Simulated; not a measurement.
# In2HgSb4, a composed functional: a self-consistent calculation at fixed positions

Program: an electronic-structure code (development build), plane waves with its own PAW datasets. The cell is a known structure type with other elements put in, then strained and with its atoms displaced. It was generated, and needn't be a real material.

## Input

Lengths are in Å, energies in eV and positions fractional. Keys for the starting density, mixing and convergence are left out.

```yaml
crystal:
  lattice:
    - [-0.105393, 5.82375, 0.078101]
    - [6.113505, -0.105393, 0.048274]
    - [2.95579, 2.78109, -6.034043]
  atoms:
    - { symbol: In, position: [0.810536, 0.245331, 0.479688] }
    - { symbol: Hg, position: [0.953734, 0.985659, 0.974221] }
    - { symbol: Sb, position: [0.372421, 0.428701, 0.760163] }
    - { symbol: Sb, position: [0.499914, 0.139248, 0.243163] }
    - { symbol: Sb, position: [0.855928, 0.863878, 0.747108] }
    - { symbol: Sb, position: [0.123757, 0.603674, 0.263778] }
    - { symbol: In, position: [0.503653, 0.518488, 0.013033] }
kpoints:
  mp_grid: { grid: [4, 4, 3], shift: [0.0, 0.5, 0.0] }
magnetization:
  spin_polarized: false
scf:
  occupations: { method: fermi_dirac }
  lower_state_search: "off"
hamiltonian:
  pseudopotentials: { kind: paw }
  xc: { exchange: r2scan, correlation: pbe }
basis:
  ecutwfc: 500
```

## Result

- Free energy: -51035.4645 eV per cell, -7290.7806 eV per atom (its zero depends on the PAW datasets)
- Energy extrapolated to zero smearing: -51035.3964 eV per cell
- Valence electrons: 106
- k-points at the start of the run: 24
- Spin: not polarised

Electrons near each atom are the smooth valence density's integral over a sphere (radii in Å: In 1.40, Hg 1.40, Sb 1.40). The spheres may overlap, only waves up to 11 Å⁻¹ are summed, and the values aren't ionic charges.

| Atom | Electrons |
|---|---|
| In 1 | 11.74 |
| Hg 2 | 18.79 |
| Sb 3 | 13.08 |
| Sb 4 | 13.25 |
| Sb 5 | 13.60 |
| Sb 6 | 13.34 |
| In 7 | 12.28 |

Long-wave Fourier components of the smooth valence density, as its integral over the cell times exp(-iG·r), in electrons:

| h k l | d, Å | Re | Im |
|---|---|---|---|
| 0 0 1 | 6.095 | 17.4 | 0.55 |
| 0 1 0 | 5.499 | 1.71 | -5.88 |
| 0 1 1 | 5.426 | -1.30 | 14.2 |
| 1 0 0 | 5.307 | 5.08 | 7.06 |
| 1 0 1 | 5.198 | -9.31 | 0.95 |
| 1 -1 0 | 4.291 | 19.4 | 5.06 |
| 1 1 1 | 4.141 | 11.3 | 17.8 |
| 1 -1 -1 | 3.522 | 41.2 | -38.2 |
| 1 -1 1 | 3.495 | 20.4 | 38.0 |
| 1 1 0 | 3.474 | 22.7 | 37.6 |
| 0 1 -1 | 3.409 | 11.1 | 7.14 |
| 1 1 2 | 3.378 | 31.1 | -29.2 |
| 1 0 -1 | 3.374 | 7.15 | -8.04 |
| 0 1 2 | 3.358 | 9.59 | -4.87 |

This state isn't known to be the ground state.
